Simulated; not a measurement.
# Ag2Cd4Ga2S8, PBE: a self-consistent calculation at fixed positions

Program: an electronic-structure code (development build), plane waves with its own PAW datasets. The cell is strained, with displaced atoms. It was generated, and needn't be a real material.

## Input

Lengths are in Å, energies in eV and positions fractional. Keys for the starting density, mixing and convergence are left out.

```yaml
crystal:
  lattice:
    - [8.03227, 0.024255, -0.056805]
    - [0.020679, 6.826155, -0.022272]
    - [-0.046071, -0.021187, 6.557619]
  atoms:
    - { symbol: Ag, position: [0.002326, 0.33204, 0.513061] }
    - { symbol: Ag, position: [0.536427, 0.655656, 0.015089] }
    - { symbol: Cd, position: [0.225738, 0.862131, 0.522595] }
    - { symbol: Cd, position: [0.241154, 0.172372, 0.981914] }
    - { symbol: Cd, position: [0.782227, 0.778817, 0.519957] }
    - { symbol: Cd, position: [0.736214, 0.122889, 0.004221] }
    - { symbol: Ga, position: [0.525122, 0.335723, 0.5429] }
    - { symbol: Ga, position: [0.026921, 0.662623, 0.011286] }
    - { symbol: S, position: [0.286076, 0.186451, 0.413739] }
    - { symbol: S, position: [0.230796, 0.785558, 0.908098] }
    - { symbol: S, position: [0.713532, 0.158297, 0.391696] }
    - { symbol: S, position: [0.778602, 0.863293, 0.880607] }
    - { symbol: S, position: [0.049151, 0.675448, 0.369141] }
    - { symbol: S, position: [0.515212, 0.276544, 0.847397] }
    - { symbol: S, position: [0.52531, 0.649959, 0.409323] }
    - { symbol: S, position: [0.992697, 0.352188, 0.865915] }
kpoints:
  mp_grid: { grid: [3, 3, 3], shift: [0.5, 0.5, 0.0] }
magnetization:
  spin_polarized: false
scf:
  occupations: { method: fermi_dirac }
  lower_state_search: "off"
hamiltonian:
  pseudopotentials: { kind: paw }
  xc: pbe
basis:
  ecutwfc: 420
```

## Result

- Free energy: -62985.1643 eV per cell, -3936.5728 eV per atom (its zero depends on the PAW datasets)
- Energy extrapolated to zero smearing: -62985.1642 eV per cell
- Valence electrons: 192
- k-points at the start of the run: 14
- Spin: not polarised

Electrons near each atom are the smooth valence density's integral over a sphere (radii in Å: Ag 1.40, Cd 1.40, Ga 1.40, S 1.32). The spheres may overlap, only waves up to 11 Å⁻¹ are summed, and the values aren't ionic charges.

| Atom | Electrons |
|---|---|
| Ag 1 | 18.12 |
| Ag 2 | 17.94 |
| Cd 3 | 19.01 |
| Cd 4 | 18.69 |
| Cd 5 | 18.88 |
| Cd 6 | 19.34 |
| Ga 7 | 12.65 |
| Ga 8 | 12.48 |
| S 9 | 5.40 |
| S 10 | 5.60 |
| S 11 | 5.41 |
| S 12 | 5.90 |
| S 13 | 5.63 |
| S 14 | 5.68 |
| S 15 | 5.40 |
| S 16 | 5.46 |

Long-wave Fourier components of the smooth valence density, as the integral over the cell of the density times exp(-iG·r), in electrons:

| h k l | d, Å | Re | Im |
|---|---|---|---|
| 1 0 0 | 8.032 | 5.41 | 3.39 |
| 0 1 0 | 6.826 | 6.17 | 1.60 |
| 0 0 1 | 6.557 | -1.31 | 10.3 |
| 1 1 0 | 5.217 | -4.26 | -1.95 |
| 1 -1 0 | 5.186 | 5.91 | -3.90 |
| 1 0 -1 | 5.115 | -14.2 | 0.01 |
| 1 0 1 | 5.045 | -11.7 | 2.19 |
| 0 1 -1 | 4.744 | 0.69 | -10.0 |
| 0 1 1 | 4.714 | 10.5 | -6.06 |
| 1 1 -1 | 4.111 | 1.51 | 9.33 |
| 1 -1 -1 | 4.076 | -1.82 | 12.8 |
| 1 -1 1 | 4.059 | 6.13 | 17.2 |
| 1 1 1 | 4.055 | 0.97 | 6.46 |
| 2 0 0 | 4.016 | -12.5 | -20.0 |

This state isn't known to be the ground state.
